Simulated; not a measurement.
# Hg, PBE: a self-consistent calculation at fixed positions

Program: an electronic-structure code (development build), plane waves with its own PAW datasets. The system is an isolated atom, molecule or cluster in a periodic box.

## Input

Lengths are in Å, energies in eV and positions fractional. Keys for the starting density, mixing and convergence are left out.

```yaml
crystal:
  lattice:
    - [8.472985, 0.0, 0.0]
    - [0.0, 9.29217, 0.0]
    - [0.0, 0.0, 7.277502]
  atoms:
    - { symbol: Hg, position: [0.91097, 0.375826, 0.619678] }
kpoints:
  mp_grid: { grid: [1, 1, 1], shift: [0.0, 0.0, 0.0] }
magnetization:
  spin_polarized: false
scf:
  occupations: { method: fermi_dirac }
  lower_state_search: "off"
hamiltonian:
  pseudopotentials: { kind: paw }
  xc: pbe
basis:
  ecutwfc: 420
```

## Result

- Free energy: -13813.2929 eV per cell, -13813.2929 eV per atom (its zero depends on the PAW datasets)
- Energy extrapolated to zero smearing: -13813.2929 eV per cell
- Valence electrons: 20
- k-points at the start of the run: 1
- Spin: not polarised

Electrons near each atom are the smooth valence density's integral over a sphere (radii in Å: Hg 1.40). The spheres may overlap, only waves up to 11 Å⁻¹ are summed, and the values aren't ionic charges.

| Atom | Electrons |
|---|---|
| Hg 1 | 18.47 |

Long-wave Fourier components of the smooth valence density, as its integral over the cell times exp(-iG·r), in electrons:

| h k l | d, Å | Re | Im |
|---|---|---|---|
| 0 1 0 | 9.292 | -13.5 | -13.3 |
| 1 0 0 | 8.473 | 15.9 | 9.94 |
| 0 0 1 | 7.277 | -13.4 | 12.5 |
| 1 1 0 | 6.261 | -4.07 | -17.3 |
| 1 -1 0 | 6.261 | -17.3 | 3.89 |
| 0 1 1 | 5.729 | 17.4 | 0.49 |
| 0 1 -1 | 5.729 | 0.67 | 17.4 |
| 1 0 1 | 5.521 | -16.9 | 3.29 |
| 1 0 -1 | 5.521 | -4.41 | -16.6 |
| 1 1 1 | 4.746 | 13.6 | 9.07 |
| 1 1 -1 | 4.746 | -8.14 | 14.2 |
| 1 -1 1 | 4.746 | 9.21 | -13.5 |
| 1 -1 -1 | 4.746 | 14.1 | 8.29 |
| 0 2 0 | 4.646 | 0.17 | 16.2 |

This state isn't known to be the ground state.
